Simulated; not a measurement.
# Sn2S2Ni3, LDA: a self-consistent calculation at fixed positions

Program: an electronic-structure code (development build), plane waves with its own PAW datasets. The cell is strained, with displaced atoms. It was generated, and needn't be a real material.

## Input

Lengths are in Å, energies in eV and positions fractional. Keys for the starting density, mixing and convergence are left out.

```yaml
crystal:
  lattice:
    - [2.787305, 1.565074, 4.427583]
    - [-2.775417, 1.542379, 4.428337]
    - [-0.01371, -3.247376, 4.478135]
  atoms:
    - { symbol: Sn, position: [0.506334, 0.494658, 0.476364] }
    - { symbol: S, position: [0.220993, 0.20011, 0.224483] }
    - { symbol: S, position: [0.800874, 0.767105, 0.762646] }
    - { symbol: Ni, position: [0.516828, 0.489547, 0.9992], spin: 2, spin_axis: [-0.88605, -0.16143, 0.43458] }
    - { symbol: Ni, position: [0.012849, 0.523919, 0.495614], spin: 2, spin_axis: [0.73097, -0.09307, 0.67604] }
    - { symbol: Ni, position: [0.528897, 0.000932, 0.522637], spin: 2, spin_axis: [-0.11938, 0.57574, 0.80887] }
    - { symbol: Sn, position: [0.023764, 0.992609, 0.027277] }
kpoints:
  mp_grid: { grid: [4, 4, 4], shift: [0.0, 0.5, 0.5] }
magnetization:
  noncollinear: true
  spin_orbit: false
scf:
  occupations: { method: fermi_dirac }
hamiltonian:
  pseudopotentials: { kind: paw }
  xc: lda
basis:
  ecutwfc: 420
```

## Result

- Free energy: -30820.6382 eV per cell, -4402.9483 eV per atom (its zero depends on the PAW datasets)
- Energy extrapolated to zero smearing: -30820.5793 eV per cell
- Valence electrons: 94
- k-points at the start of the run: 64
- Spin: spinor wavefunctions, with every site's spin moment under 0.01 μB

Electrons near each atom are the smooth valence density's integral over a sphere (radii in Å: Sn 1.40, S 1.32, Ni 1.38). The spheres may overlap, only waves up to 11 Å⁻¹ are summed, and the values aren't ionic charges.

| Atom | Electrons |
|---|---|
| Sn 1 | 12.22 |
| S 2 | 5.33 |
| S 3 | 5.82 |
| Ni 4 | 17.89 |
| Ni 5 | 18.08 |
| Ni 6 | 18.06 |
| Sn 7 | 12.23 |

Long-wave Fourier components of the smooth valence density, as its integral over the cell times exp(-iG·r), in electrons:

| h k l | d, Å | Re | Im |
|---|---|---|---|
| 0 0 1 | 4.547 | -14.7 | -1.47 |
| 1 0 0 | 4.526 | -13.5 | 1.93 |
| 0 1 0 | 4.498 | -13.8 | 1.53 |
| 1 1 1 | 4.444 | 41.1 | -13.5 |
| 0 1 1 | 3.931 | -2.45 | -1.12 |
| 1 0 1 | 3.912 | -3.52 | -4.34 |
| 1 1 0 | 3.857 | -1.39 | 4.41 |
| 1 0 -1 | 2.784 | 6.46 | 0.60 |
| 1 -1 0 | 2.781 | 6.30 | -3.66 |
| 1 1 2 | 2.765 | 5.95 | 7.21 |
| 0 1 -1 | 2.764 | 6.08 | -3.89 |
| 2 1 1 | 2.730 | 5.42 | 2.33 |
| 1 2 1 | 2.724 | 4.64 | 0.09 |
| 1 -1 -1 | 2.381 | 35.9 | -0.78 |

This state isn't known to be the ground state.
